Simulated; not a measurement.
# U2Mn4, PBE: a self-consistent calculation at fixed positions

Program: an electronic-structure code (development build), plane waves with its own PAW datasets. The cell matches entry 1538764 of the Crystallography Open Database, at 1.023 times its volume per atom.

## Input

Lengths are in Å, energies in eV and positions fractional. Keys for the starting density, mixing and convergence are left out.

```yaml
crystal:
  lattice:
    - [0.0, 3.60871866, 3.60871866]
    - [3.60871866, 0.0, 3.60871866]
    - [3.60871866, 3.60871866, 0.0]
  atoms:
    - { symbol: U, position: [0.0, 0.0, 0.0] }
    - { symbol: U, position: [0.25, 0.25, 0.25] }
    - { symbol: Mn, position: [0.625, 0.625, 0.625] }
    - { symbol: Mn, position: [0.125, 0.625, 0.625] }
    - { symbol: Mn, position: [0.625, 0.625, 0.125] }
    - { symbol: Mn, position: [0.625, 0.125, 0.625] }
kpoints:
  mp_grid: { grid: [4, 4, 4], shift: [0.0, 0.0, 0.0] }
magnetization:
  spin_polarized: true
scf:
  occupations: { method: fermi_dirac }
hamiltonian:
  pseudopotentials: { kind: paw }
  xc: pbe
basis:
  ecutwfc: 420
```

## Result

- Free energy: -43776.5634 eV per cell, -7296.0939 eV per atom (its zero depends on the PAW datasets)
- Energy extrapolated to zero smearing: -43776.3895 eV per cell
- Valence electrons: 88
- k-points at the start of the run: 8
- Spin: collinear
- Total spin moment of the cell: about 3.9 μB

Electrons near each atom are the smooth valence density's integral over a sphere (radii in Å: U 1.40, Mn 1.40). The spheres may overlap, only waves up to 11 Å⁻¹ are summed, and the values aren't ionic charges. The spin moments are the program's own, from other spheres that don't overlap.

| Atom | Electrons | Spin moment, μB |
|---|---|---|
| U 1 | 11.16 | -1.51 |
| U 2 | 11.16 | -1.51 |
| Mn 3 | 14.85 | 1.84 |
| Mn 4 | 14.85 | 1.84 |
| Mn 5 | 14.85 | 1.84 |
| Mn 6 | 14.85 | 1.84 |

Long-wave Fourier components of the smooth valence density, as the integral over the cell of the density times exp(-iG·r), in electrons:

| h k l | d, Å | Re | Im |
|---|---|---|---|
| 0 0 1 | 4.167 | -8.95 | 8.95 |
| 0 1 0 | 4.167 | -8.95 | 8.95 |
| 1 0 0 | 4.167 | -8.95 | 8.95 |
| 1 1 1 | 4.167 | -8.95 | -8.95 |
| 0 1 -1 | 2.552 | 7.86 | 0.00 |
| 1 0 -1 | 2.552 | 7.86 | 0.00 |
| 1 1 2 | 2.552 | 7.86 | 0.00 |
| 1 2 1 | 2.552 | 7.86 | 0.00 |
| 1 -1 0 | 2.552 | 7.86 | 0.00 |
| 2 1 1 | 2.552 | 7.86 | 0.00 |
| 0 1 2 | 2.176 | 14.0 | 14.0 |
| 0 2 1 | 2.176 | 14.0 | 14.0 |
| 1 0 2 | 2.176 | 14.0 | 14.0 |
| 1 1 -1 | 2.176 | 14.0 | -14.0 |

This state isn't known to be the ground state. An open f shell has many self-consistent states, and a run often ends in a higher one.
